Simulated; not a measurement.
# Ag8P4Yb2, r2SCAN: a self-consistent calculation at fixed positions

Program: an electronic-structure code (development build), plane waves with its own PAW datasets. The cell is a known structure type with other elements put in, then strained and with its atoms displaced. It was generated, and needn't be a real material.

## Input

Lengths are in Å, energies in eV and positions fractional. Keys for the starting density, mixing and convergence are left out.

```yaml
crystal:
  lattice:
    - [7.813619, -0.002237, 0.032146]
    - [-0.002237, 7.801375, -0.026171]
    - [0.016354, -0.013314, 4.007607]
  atoms:
    - { symbol: Ag, position: [0.328588, 0.079032, 0.981459] }
    - { symbol: Ag, position: [0.409069, 0.831923, 0.483223] }
    - { symbol: Ag, position: [0.662949, 0.906083, 0.041954] }
    - { symbol: Ag, position: [0.587088, 0.172079, 0.476908] }
    - { symbol: Ag, position: [0.84758, 0.40292, 0.512322] }
    - { symbol: Ag, position: [0.908658, 0.669771, 0.992577] }
    - { symbol: Ag, position: [0.156052, 0.579118, 0.487353] }
    - { symbol: Ag, position: [0.087489, 0.341692, 0.987409] }
    - { symbol: P, position: [0.217047, 0.79075, 0.016608] }
    - { symbol: P, position: [0.707414, 0.692087, 0.506856] }
    - { symbol: P, position: [0.771171, 0.22763, 0.996273] }
    - { symbol: P, position: [0.287984, 0.290357, 0.477777] }
    - { symbol: Yb, position: [0.999356, 0.009404, 0.474258] }
    - { symbol: Yb, position: [0.510104, 0.486665, 0.954292] }
kpoints:
  mp_grid: { grid: [3, 3, 5], shift: [0.5, 0.0, 0.0] }
magnetization:
  spin_polarized: false
scf:
  occupations: { method: methfessel_paxton, width: 0.0841 }
  lower_state_search: standard
hamiltonian:
  pseudopotentials: { kind: paw }
  xc: r2scan
basis:
  ecutwfc: 500
```

## Result

- Free energy: -91483.9183 eV per cell, -6534.5656 eV per atom (its zero depends on the PAW datasets)
- Energy extrapolated to zero smearing: -91483.9246 eV per cell
- Valence electrons: 220
- k-points at the start of the run: 23
- Spin: not polarised

Electrons near each atom are the smooth valence density's integral over a sphere (radii in Å: Ag 1.40, P 1.39, Yb 1.40). The spheres may overlap, only waves up to 11 Å⁻¹ are summed, and the values aren't ionic charges.

| Atom | Electrons |
|---|---|
| Ag 1 | 18.28 |
| Ag 2 | 18.29 |
| Ag 3 | 18.23 |
| Ag 4 | 18.32 |
| Ag 5 | 18.37 |
| Ag 6 | 18.27 |
| Ag 7 | 18.28 |
| Ag 8 | 18.29 |
| P 9 | 4.75 |
| P 10 | 4.72 |
| P 11 | 4.79 |
| P 12 | 4.74 |
| Yb 13 | 21.99 |
| Yb 14 | 22.04 |

Long-wave Fourier components of the smooth valence density, as its integral over the cell times exp(-iG·r), in electrons:

| h k l | d, Å | Re | Im |
|---|---|---|---|
| 1 0 0 | 7.813 | 1.73 | 0.83 |
| 0 1 0 | 7.801 | -1.85 | -3.26 |
| 1 -1 0 | 5.522 | -15.8 | -1.36 |
| 1 1 0 | 5.519 | -15.4 | -2.83 |
| 0 0 1 | 4.007 | -0.85 | -2.23 |
| 2 0 0 | 3.907 | 27.4 | -2.74 |
| 0 2 0 | 3.901 | 24.6 | 5.19 |
| 1 0 1 | 3.578 | -12.9 | -1.17 |
| 0 1 -1 | 3.574 | -16.9 | 14.7 |
| 0 1 1 | 3.555 | -8.94 | -9.67 |
| 1 0 -1 | 3.554 | -17.2 | 3.58 |
| 2 -1 0 | 3.494 | 10.5 | 6.86 |
| 2 1 0 | 3.492 | -17.2 | 1.10 |
| 1 -2 0 | 3.491 | 14.5 | -0.39 |

This state isn't known to be the ground state.
